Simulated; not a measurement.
# Sn3V3Ce3, PBE +U: a self-consistent calculation at fixed positions

Program: an electronic-structure code (development build), plane waves with its own PAW datasets. The cell is a known structure type with other elements put in, at an estimated volume. It was generated, and needn't be a real material.

## Input

Lengths are in Å, energies in eV and positions fractional. Keys for the starting density, mixing and convergence are left out.

```yaml
crystal:
  lattice:
    - [3.88931321, 6.73648671, 0.0]
    - [-3.88931321, 6.73648671, 0.0]
    - [0.0, 0.0, 3.88776669]
  atoms:
    - { symbol: Sn, position: [0.73784, 0.26216, 0.5] }
    - { symbol: Sn, position: [0.26216, 0.0, 0.5] }
    - { symbol: Sn, position: [0.0, 0.73784, 0.5] }
    - { symbol: V, position: [0.0, 0.0, 0.0], spin: 2.0 }
    - { symbol: Ce, position: [0.40395, 0.59605, 0.0], spin: 1.0 }
    - { symbol: Ce, position: [0.59605, 0.0, 0.0], spin: 1.0 }
    - { symbol: Ce, position: [0.0, 0.40395, 0.0], spin: 1.0 }
    - { symbol: V, position: [0.3333, 0.3334, 0.5], spin: 2.0 }
    - { symbol: V, position: [0.6667, 0.6666, 0.5], spin: 2.0 }
kpoints:
  mp_grid: { grid: [3, 3, 5], shift: [0.0, 0.0, 0.5] }
magnetization:
  spin_polarized: true
scf:
  occupations: { method: fermi_dirac }
hamiltonian:
  pseudopotentials: { kind: paw }
  xc: pbe
  hubbard:
    projectors: all-electron-ortho-atomic
    sites:
      - { species: Ce, l: f, u_eff: 3.52 }
      - { species: V, l: d, u_eff: 1.87 }
basis:
  ecutwfc: 420
```

## Result

- Free energy: -46530.9355 eV per cell, -5170.1039 eV per atom (its zero depends on the PAW datasets)
- Energy extrapolated to zero smearing: -46530.8232 eV per cell
- Valence electrons: 117
- k-points at the start of the run: 12
- Spin: collinear
- Total spin moment of the cell: about 13.3 μB

Electrons near each atom are the smooth valence density's integral over a sphere (radii in Å: Sn 1.40, V 1.40, Ce 1.40). The spheres may overlap, only waves up to 11 Å⁻¹ are summed, and the values aren't ionic charges. The spin moments are the program's own, from other spheres that don't overlap.

| Atom | Electrons | Spin moment, μB |
|---|---|---|
| Sn 1 | 12.45 | -0.06 |
| Sn 2 | 12.45 | -0.06 |
| Sn 3 | 12.45 | -0.06 |
| V 4 | 12.15 | 2.72 |
| Ce 5 | 9.45 | 1.10 |
| Ce 6 | 9.45 | 1.10 |
| Ce 7 | 9.45 | 1.10 |
| V 8 | 12.09 | 2.82 |
| V 9 | 12.09 | 2.82 |

Long-wave Fourier components of the smooth valence density, as its integral over the cell times exp(-iG·r), in electrons:

| h k l | d, Å | Re | Im |
|---|---|---|---|
| 0 1 0 | 6.737 | 4.19 | 0.00 |
| 1 1 0 | 6.737 | 4.20 | 0.00 |
| 1 0 0 | 6.737 | 4.20 | 0.00 |
| 1 2 0 | 3.889 | 9.62 | -7.71 |
| 1 -1 0 | 3.889 | 9.62 | -7.71 |
| 2 1 0 | 3.889 | 9.62 | 7.71 |
| 0 0 1 | 3.888 | -19.8 | 0.00 |
| 0 2 0 | 3.368 | 0.64 | 0.00 |
| 2 2 0 | 3.368 | 0.62 | 0.00 |
| 2 0 0 | 3.368 | 0.62 | 0.00 |
| 0 1 1 | 3.367 | 6.98 | 0.00 |
| 0 1 -1 | 3.367 | 6.98 | 0.00 |
| 1 0 1 | 3.367 | 6.98 | 0.00 |
| 1 0 -1 | 3.367 | 6.98 | 0.00 |

This state isn't known to be the ground state. An open f shell has many self-consistent states, and a run often ends in a higher one.
